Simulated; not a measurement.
# Pr6Zr2O2, r2SCAN +U: a self-consistent calculation at fixed positions

Program: an electronic-structure code (development build), plane waves with its own PAW datasets. The cell is a known structure type with other elements put in, at an estimated volume. It was generated, and needn't be a real material.

## Input

Lengths are in Å, energies in eV and positions fractional. Keys for the starting density, mixing and convergence are left out.

```yaml
crystal:
  lattice:
    - [4.85484576, 4.85484576, 0.0]
    - [0.0, 4.85484576, 4.85484576]
    - [4.85484576, 0.0, 4.85484576]
  atoms:
    - { symbol: Pr, position: [0.0, 0.5, 0.0] }
    - { symbol: Pr, position: [0.5, 0.0, 0.5] }
    - { symbol: Pr, position: [0.0, 0.0, 0.5] }
    - { symbol: Pr, position: [0.5, 0.5, 0.0] }
    - { symbol: Pr, position: [0.0, 0.5, 0.5] }
    - { symbol: Pr, position: [0.5, 0.0, 0.0] }
    - { symbol: Zr, position: [0.0, 0.0, 0.0] }
    - { symbol: Zr, position: [0.5, 0.5, 0.5] }
    - { symbol: O, position: [0.25, 0.25, 0.25] }
    - { symbol: O, position: [0.75, 0.75, 0.75] }
  symmetry: { detect: false, time_reversal: true }
kpoints:
  mp_grid: { grid: [3, 3, 3], shift: [0.0, 0.0, 0.0] }
magnetization:
  spin_polarized: true
scf:
  occupations: { method: fermi_dirac, width: 0.0522 }
  lower_state_search: "off"
hamiltonian:
  pseudopotentials: { kind: paw }
  xc: r2scan
  hubbard:
    projectors: all-electron-ortho-atomic
    sites: [{ species: Pr, l: f, u_eff: 5.03 }]
basis:
  ecutwfc: 500
```

## Result

- Free energy: -51222.6392 eV per cell, -5122.2639 eV per atom (its zero depends on the PAW datasets)
- Energy extrapolated to zero smearing: -51222.6205 eV per cell
- Valence electrons: 114
- k-points at the start of the run: 14
- Spin: collinear
- Total spin moment of the cell: about 12.9 μB

Electrons near each atom are the smooth valence density's integral over a sphere (radii in Å: Pr 1.40, Zr 1.40, O 0.95). The spheres may overlap, only waves up to 11 Å⁻¹ are summed, and the values aren't ionic charges. The spin moments are the program's own, from other spheres that don't overlap.

| Atom | Electrons | Spin moment, μB |
|---|---|---|
| Pr 1 | 10.58 | 1.95 |
| Pr 2 | 10.58 | 1.95 |
| Pr 3 | 10.58 | 1.95 |
| Pr 4 | 10.58 | 1.95 |
| Pr 5 | 10.58 | 1.95 |
| Pr 6 | 10.58 | 1.95 |
| Zr 7 | 9.98 | -0.05 |
| Zr 8 | 9.98 | -0.05 |
| O 9 | 5.79 | -0.02 |
| O 10 | 5.79 | -0.02 |

Long-wave Fourier components of the smooth valence density, as its integral over the cell times exp(-iG·r), in electrons:

| h k l | d, Å | Re | Im |
|---|---|---|---|
| 1 0 1 | 4.855 | -11.0 | 0.00 |
| 1 1 0 | 4.855 | -11.0 | 0.00 |
| 0 1 1 | 4.855 | -11.0 | 0.00 |
| 0 1 -1 | 3.433 | 9.81 | 0.00 |
| 2 1 1 | 3.433 | 9.81 | 0.00 |
| 1 0 -1 | 3.433 | 9.81 | 0.00 |
| 1 1 2 | 3.433 | 9.81 | 0.00 |
| 1 2 1 | 3.433 | 9.81 | 0.00 |
| 1 -1 0 | 3.433 | 9.81 | 0.00 |
| 0 0 2 | 2.803 | 32.2 | 0.00 |
| 0 2 0 | 2.803 | 32.2 | 0.00 |
| 2 0 0 | 2.803 | 32.2 | 0.00 |
| 2 2 2 | 2.803 | 32.2 | 0.00 |
| 2 0 2 | 2.427 | 39.8 | 0.00 |

This state isn't known to be the ground state. An open f shell has many self-consistent states, and a run often ends in a higher one.
